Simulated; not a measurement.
# I6O2, a composed functional: a self-consistent calculation at fixed positions

Program: an electronic-structure code (development build), plane waves with its own PAW datasets. The cell is a known structure type with other elements put in, at an estimated volume. It was generated, and needn't be a real material.

## Input

Lengths are in Å, energies in eV and positions fractional. Keys for the starting density, mixing and convergence are left out.

```yaml
crystal:
  lattice:
    - [6.965051, 0.0, 0.0]
    - [-3.482526, 6.031913, 0.0]
    - [-3.482526, 2.010638, 7.196751]
  atoms:
    - { symbol: I, position: [0.75836, 0.90844, 0.2579] }
    - { symbol: I, position: [0.09156, 0.59202, 0.2579] }
    - { symbol: I, position: [0.40798, 0.24164, 0.2579] }
    - { symbol: I, position: [0.24164, 0.09156, 0.7421] }
    - { symbol: I, position: [0.90844, 0.40798, 0.7421] }
    - { symbol: I, position: [0.59202, 0.75836, 0.7421] }
    - { symbol: O, position: [0.05269, 0.94731, 0.15797] }
    - { symbol: O, position: [0.94731, 0.05269, 0.84203] }
kpoints:
  mp_grid: { grid: [2, 2, 2], shift: [0, 0, 0] }
magnetization:
  spin_polarized: false
scf:
  occupations: { method: gaussian, width: 0.0595 }
hamiltonian:
  pseudopotentials: { kind: paw }
  xc:
    exchange: pbe
    correlation: pbe
    exx: { coeff: 0.133, omega: 0.209 }
basis:
  ecutwfc: 420
```

## Result

The hybrid ran on the mesh above. Its free energy and density were then corrected to a 3×3×3 mesh, by adding the change that a PBE run showed between the two meshes.

- Free energy: -46216.9480 eV per cell, -5777.1185 eV per atom (its zero depends on the PAW datasets)
- Valence electrons: 114
- k-points at the start of the run: 8
- Spin: not polarised

Electrons near each atom are the smooth valence density's integral over a sphere (radii in Å: I 1.40, O 0.95). The spheres may overlap, only waves up to 11 Å⁻¹ are summed, and the values aren't ionic charges.

| Atom | Electrons |
|---|---|
| I 1 | 14.88 |
| I 2 | 14.87 |
| I 3 | 14.87 |
| I 4 | 14.88 |
| I 5 | 14.87 |
| I 6 | 14.87 |
| O 7 | 5.30 |
| O 8 | 5.30 |

Long-wave Fourier components of the smooth valence density, as its integral over the cell times exp(-iG·r), in electrons:

| h k l | d, Å | Re | Im |
|---|---|---|---|
| 0 0 1 | 7.197 | 1.71 | 0.00 |
| 0 1 0 | 5.809 | 11.9 | 0.00 |
| 1 -1 -1 | 5.809 | 11.9 | 0.00 |
| 1 0 0 | 5.809 | 11.9 | 0.00 |
| 0 1 1 | 5.266 | 10.9 | 0.00 |
| 1 -1 0 | 5.266 | 10.9 | 0.00 |
| 1 0 -1 | 5.266 | 10.9 | 0.00 |
| 0 0 2 | 3.598 | -72.0 | 0.00 |
| 0 1 2 | 3.511 | -2.18 | 0.00 |
| 1 0 -2 | 3.511 | -2.19 | 0.00 |
| 1 -1 1 | 3.511 | -2.19 | 0.00 |
| 1 -2 -1 | 3.482 | -24.4 | 0.00 |
| 1 1 0 | 3.482 | -24.4 | 0.00 |
| 2 -1 -1 | 3.482 | -24.4 | 0.00 |

This state isn't known to be the ground state.
